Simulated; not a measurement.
# Al2CdS4, PBE: a self-consistent calculation at fixed positions

Program: an electronic-structure code (development build), plane waves with its own PAW datasets. The cell is a known structure type with other elements put in, then strained and with its atoms displaced. It was generated, and needn't be a real material.

## Input

Lengths are in Å, energies in eV and positions fractional. Keys for the starting density, mixing and convergence are left out.

```yaml
crystal:
  lattice:
    - [0.063003, 5.155402, 0.056162]
    - [5.267822, 0.063003, 0.030539]
    - [2.636865, 2.556704, -5.102211]
  atoms:
    - { symbol: Al, position: [0.514888, 0.475177, 0.967346] }
    - { symbol: Cd, position: [0.046838, 0.043443, 0.920835] }
    - { symbol: Al, position: [0.710814, 0.264469, 0.571464] }
    - { symbol: S, position: [0.323342, 0.366586, 0.767598] }
    - { symbol: S, position: [0.644791, 0.070734, 0.310917] }
    - { symbol: S, position: [0.845008, 0.816468, 0.748705] }
    - { symbol: S, position: [0.125514, 0.563069, 0.295155] }
kpoints:
  mp_grid: { grid: [4, 4, 4], shift: [0.0, 0.5, 0.0] }
magnetization:
  spin_polarized: false
scf:
  occupations: { method: fermi_dirac }
  lower_state_search: "off"
hamiltonian:
  pseudopotentials: { kind: paw }
  xc: pbe
basis:
  ecutwfc: 420
```

## Result

- Free energy: -12938.3059 eV per cell, -1848.3294 eV per atom (its zero depends on the PAW datasets)
- Energy extrapolated to zero smearing: -12938.3032 eV per cell
- Valence electrons: 50
- k-points at the start of the run: 32
- Spin: not polarised

Electrons near each atom are the smooth valence density's integral over a sphere (radii in Å: Al 1.40, Cd 1.40, S 1.32). The spheres may overlap, only waves up to 11 Å⁻¹ are summed, and the values aren't ionic charges.

| Atom | Electrons |
|---|---|
| Al 1 | 2.61 |
| Cd 2 | 19.46 |
| Al 3 | 2.62 |
| S 4 | 6.47 |
| S 5 | 5.32 |
| S 6 | 5.58 |
| S 7 | 5.39 |

Long-wave Fourier components of the smooth valence density, as its integral over the cell times exp(-iG·r), in electrons:

| h k l | d, Å | Re | Im |
|---|---|---|---|
| 0 0 1 | 5.144 | 12.5 | 9.35 |
| 0 1 0 | 4.709 | 13.3 | -5.54 |
| 0 1 1 | 4.667 | 13.9 | 3.33 |
| 1 0 0 | 4.647 | 15.0 | -3.30 |
| 1 0 1 | 4.570 | 14.9 | 1.02 |
| 1 1 1 | 3.728 | 15.6 | -3.67 |
| 1 -1 0 | 3.640 | 15.4 | 2.37 |
| 1 1 0 | 3.052 | 8.24 | 2.91 |
| 1 1 2 | 2.987 | 12.9 | -4.35 |
| 1 -1 -1 | 2.982 | 12.3 | -17.0 |
| 1 -1 1 | 2.961 | 16.4 | 15.1 |
| 0 1 -1 | 2.889 | 8.97 | -8.34 |
| 1 0 -1 | 2.883 | 8.67 | -9.72 |
| 0 1 2 | 2.860 | 10.7 | 7.71 |

This state isn't known to be the ground state.
